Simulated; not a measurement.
# Ho2Tl2, PBE: a self-consistent calculation at fixed positions

Program: an electronic-structure code (development build), plane waves with its own PAW datasets. The cell is strained, with displaced atoms. It was generated, and needn't be a real material.

## Input

Lengths are in Å, energies in eV and positions fractional. Keys for the starting density, mixing and convergence are left out.

```yaml
crystal:
  lattice:
    - [7.512228, 0.07701, 0.056027]
    - [0.038505, 3.79096, 0.098422]
    - [0.028013, 0.098422, 3.849957]
  atoms:
    - { symbol: Ho, position: [0.016776, 0.980995, 0.011908] }
    - { symbol: Ho, position: [0.528486, 0.025091, 0.049685] }
    - { symbol: Tl, position: [0.240648, 0.455609, 0.52567] }
    - { symbol: Tl, position: [0.733018, 0.51356, 0.522073] }
kpoints:
  mp_grid: { grid: [3, 5, 5], shift: [0.0, 0.0, 0.0] }
magnetization:
  spin_polarized: false
scf:
  occupations: { method: fermi_dirac }
  lower_state_search: "off"
hamiltonian:
  pseudopotentials: { kind: paw }
  xc: pbe
basis:
  ecutwfc: 420
```

## Result

- Free energy: -45523.8130 eV per cell, -11380.9532 eV per atom (its zero depends on the PAW datasets)
- Energy extrapolated to zero smearing: -45523.1281 eV per cell
- Valence electrons: 68
- k-points at the start of the run: 38
- Spin: not polarised

Electrons near each atom are the smooth valence density's integral over a sphere (radii in Å: Ho 1.40, Tl 1.40). The spheres may overlap, only waves up to 11 Å⁻¹ are summed, and the values aren't ionic charges.

| Atom | Electrons |
|---|---|
| Ho 1 | 18.94 |
| Ho 2 | 18.97 |
| Tl 3 | 11.41 |
| Tl 4 | 11.44 |

Long-wave Fourier components of the smooth valence density, as its integral over the cell times exp(-iG·r), in electrons:

| h k l | d, Å | Re | Im |
|---|---|---|---|
| 1 0 0 | 7.511 | -0.36 | 1.36 |
| 0 0 1 | 3.846 | 13.4 | -3.39 |
| 0 1 0 | 3.787 | 14.0 | -2.23 |
| 2 0 0 | 3.755 | 12.8 | -11.5 |
| 1 0 1 | 3.443 | 2.08 | 4.30 |
| 1 1 0 | 3.409 | -1.62 | 4.63 |
| 1 0 -1 | 3.404 | 0.31 | -2.37 |
| 1 -1 0 | 3.354 | 2.81 | -2.99 |
| 0 1 1 | 2.770 | 36.6 | -5.90 |
| 2 0 1 | 2.706 | 34.1 | -11.2 |
| 2 1 0 | 2.693 | 35.0 | -4.24 |
| 2 0 -1 | 2.668 | 36.2 | 1.44 |
| 2 -1 0 | 2.640 | 35.3 | -5.69 |
| 0 1 -1 | 2.632 | 35.5 | 7.09 |

This state isn't known to be the ground state.
